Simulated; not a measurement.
# Zn2W4, PBEsol: a self-consistent calculation at fixed positions

Program: an electronic-structure code (development build), plane waves with its own PAW datasets. The cell is a known structure type with other elements put in, at an estimated volume. It was generated, and needn't be a real material.

## Input

Lengths are in Å, energies in eV and positions fractional. Keys for the starting density, mixing and convergence are left out.

```yaml
crystal:
  lattice:
    - [5.074498, 0.0, 0.0]
    - [0.0, 5.074498, 0.0]
    - [0.0, 0.0, 3.380733]
  atoms:
    - { symbol: Zn, position: [0.0, 0.0, 0.0] }
    - { symbol: Zn, position: [0.5, 0.5, 0.5] }
    - { symbol: W, position: [0.303, 0.303, 0.0] }
    - { symbol: W, position: [0.197, 0.803, 0.5] }
    - { symbol: W, position: [0.697, 0.697, 0.0] }
    - { symbol: W, position: [0.803, 0.197, 0.5] }
kpoints:
  mp_grid: { grid: [4, 4, 5], shift: [0.0, 0.0, 0.5] }
magnetization:
  spin_polarized: false
scf:
  occupations: { method: methfessel_paxton, width: 0.209 }
  lower_state_search: "off"
hamiltonian:
  pseudopotentials: { kind: paw }
  xc: pbesol
basis:
  ecutwfc: 420
```

## Result

- Free energy: -47572.8294 eV per cell, -7928.8049 eV per atom (its zero depends on the PAW datasets)
- Energy extrapolated to zero smearing: -47572.8312 eV per cell
- Valence electrons: 80
- k-points at the start of the run: 18
- Spin: not polarised

Electrons near each atom are the smooth valence density's integral over a sphere (radii in Å: Zn 1.40, W 1.40). The spheres may overlap, only waves up to 11 Å⁻¹ are summed, and the values aren't ionic charges.

| Atom | Electrons |
|---|---|
| Zn 1 | 13.95 |
| Zn 2 | 13.95 |
| W 3 | 12.83 |
| W 4 | 12.83 |
| W 5 | 12.83 |
| W 6 | 12.83 |

Long-wave Fourier components of the smooth valence density, as its integral over the cell times exp(-iG·r), in electrons:

| h k l | d, Å | Re | Im |
|---|---|---|---|
| 1 1 0 | 3.588 | 22.3 | 0.00 |
| 1 -1 0 | 3.588 | 22.3 | 0.00 |
| 0 1 1 | 2.813 | 7.32 | 0.00 |
| 0 1 -1 | 2.813 | 7.32 | 0.00 |
| 1 0 1 | 2.813 | 7.32 | 0.00 |
| 1 0 -1 | 2.813 | 7.32 | 0.00 |
| 0 2 0 | 2.537 | -3.20 | 0.00 |
| 2 0 0 | 2.537 | -3.20 | 0.00 |
| 1 1 1 | 2.461 | -20.0 | 0.00 |
| 1 1 -1 | 2.461 | -20.0 | 0.00 |
| 1 -1 1 | 2.461 | 20.0 | 0.00 |
| 1 -1 -1 | 2.461 | 20.0 | 0.00 |
| 1 2 0 | 2.269 | 11.4 | 0.00 |
| 1 -2 0 | 2.269 | -11.4 | 0.00 |

This state isn't known to be the ground state.
